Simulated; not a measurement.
# Sb2Fe4Li6O12, r2SCAN: a self-consistent calculation at fixed positions

Program: an electronic-structure code (development build), plane waves with its own PAW datasets. The cell is a known structure type with other elements put in, at an estimated volume. It was generated, and needn't be a real material.

## Input

Lengths are in Å, energies in eV and positions fractional. Keys for the starting density, mixing and convergence are left out.

```yaml
crystal:
  lattice:
    - [5.222618, 0.0, 0.0]
    - [0.0, 9.036698, 0.0]
    - [1.751605, 0.0, -4.893378]
  atoms:
    - { symbol: Sb, position: [0.0, 0.0, 0.0] }
    - { symbol: Sb, position: [0.5, 0.5, 0.0] }
    - { symbol: Fe, position: [0.0, 0.3337, 0.0], spin: 4.0 }
    - { symbol: Fe, position: [0.5, 0.8337, 0.0], spin: 4.0 }
    - { symbol: Fe, position: [0.0, 0.6663, 0.0], spin: 4.0 }
    - { symbol: Fe, position: [0.5, 0.1663, 0.0], spin: 4.0 }
    - { symbol: Li, position: [0.0, 0.164, 0.5] }
    - { symbol: Li, position: [0.5, 0.664, 0.5] }
    - { symbol: Li, position: [0.0, 0.836, 0.5] }
    - { symbol: Li, position: [0.5, 0.336, 0.5] }
    - { symbol: Li, position: [0.0, 0.5, 0.5] }
    - { symbol: Li, position: [0.5, 0.0, 0.5] }
    - { symbol: O, position: [0.2632, 0.5, 0.771] }
    - { symbol: O, position: [0.7632, 0.0, 0.771] }
    - { symbol: O, position: [0.2368, 0.0, 0.229] }
    - { symbol: O, position: [0.7368, 0.5, 0.229] }
    - { symbol: O, position: [0.2478, 0.1605, 0.7717] }
    - { symbol: O, position: [0.7478, 0.6605, 0.7717] }
    - { symbol: O, position: [0.2522, 0.6605, 0.2283] }
    - { symbol: O, position: [0.7522, 0.1605, 0.2283] }
    - { symbol: O, position: [0.2522, 0.3395, 0.2283] }
    - { symbol: O, position: [0.7522, 0.8395, 0.2283] }
    - { symbol: O, position: [0.2478, 0.8395, 0.7717] }
    - { symbol: O, position: [0.7478, 0.3395, 0.7717] }
kpoints:
  mp_grid: { grid: [4, 2, 4], shift: [0.5, 0.0, 0.0] }
magnetization:
  spin_polarized: true
scf:
  occupations: { method: fermi_dirac }
hamiltonian:
  pseudopotentials: { kind: paw }
  xc: r2scan
basis:
  ecutwfc: 500
```

## Result

- Free energy: -39006.0160 eV per cell, -1625.2507 eV per atom (its zero depends on the PAW datasets)
- Energy extrapolated to zero smearing: -39005.9780 eV per cell
- Valence electrons: 184
- k-points at the start of the run: 16 (the crystal's symmetry wasn't imposed)
- Spin: collinear
- Total spin moment of the cell: about 16.0 μB

Electrons near each atom are the smooth valence density's integral over a sphere (radii in Å: Sb 1.40, Fe 1.40, Li 1.40, O 0.95). The spheres may overlap, only waves up to 11 Å⁻¹ are summed, and the values aren't ionic charges. The spin moments are the program's own, from other spheres that don't overlap.

| Atom | Electrons | Spin moment, μB |
|---|---|---|
| Sb 1 | 13.85 | -0.01 |
| Sb 2 | 13.85 | -0.01 |
| Fe 3 | 15.73 | 3.42 |
| Fe 4 | 15.73 | 3.42 |
| Fe 5 | 15.73 | 3.41 |
| Fe 6 | 15.73 | 3.41 |
| Li 7 | 3.07 | 0.00 |
| Li 8 | 3.07 | 0.00 |
| Li 9 | 3.06 | 0.00 |
| Li 10 | 3.06 | 0.00 |
| Li 11 | 3.10 | 0.00 |
| Li 12 | 3.10 | 0.00 |
| O 13 | 5.79 | 0.09 |
| O 14 | 5.79 | 0.09 |
| O 15 | 5.79 | 0.09 |
| O 16 | 5.79 | 0.09 |
| O 17 | 5.77 | 0.10 |
| O 18 | 5.77 | 0.10 |
| O 19 | 5.77 | 0.10 |
| O 20 | 5.77 | 0.10 |
| O 21 | 5.78 | 0.11 |
| O 22 | 5.78 | 0.11 |
| O 23 | 5.78 | 0.11 |
| O 24 | 5.78 | 0.11 |

Long-wave Fourier components of the smooth valence density, as its integral over the cell times exp(-iG·r), in electrons:

| h k l | d, Å | Re | Im |
|---|---|---|---|
| 0 0 1 | 4.893 | 72.9 | 0.00 |
| 0 2 0 | 4.518 | -0.88 | 0.00 |
| 1 1 0 | 4.319 | -2.40 | 0.02 |
| 1 -1 0 | 4.319 | -2.40 | -0.02 |
| 1 1 1 | 3.853 | -3.38 | -0.09 |
| 1 -1 1 | 3.853 | -3.38 | 0.09 |
| 0 2 1 | 3.320 | -4.91 | -0.03 |
| 0 2 -1 | 3.320 | -4.91 | -0.03 |
| 1 1 -1 | 2.847 | -6.58 | 0.21 |
| 1 -1 -1 | 2.847 | -6.58 | -0.21 |
| 2 0 1 | 2.572 | 38.3 | 0.00 |
| 1 3 0 | 2.569 | 47.3 | 0.00 |
| 1 -3 0 | 2.569 | 47.3 | 0.00 |
| 1 1 2 | 2.465 | -6.47 | -0.12 |

This state isn't known to be the ground state.
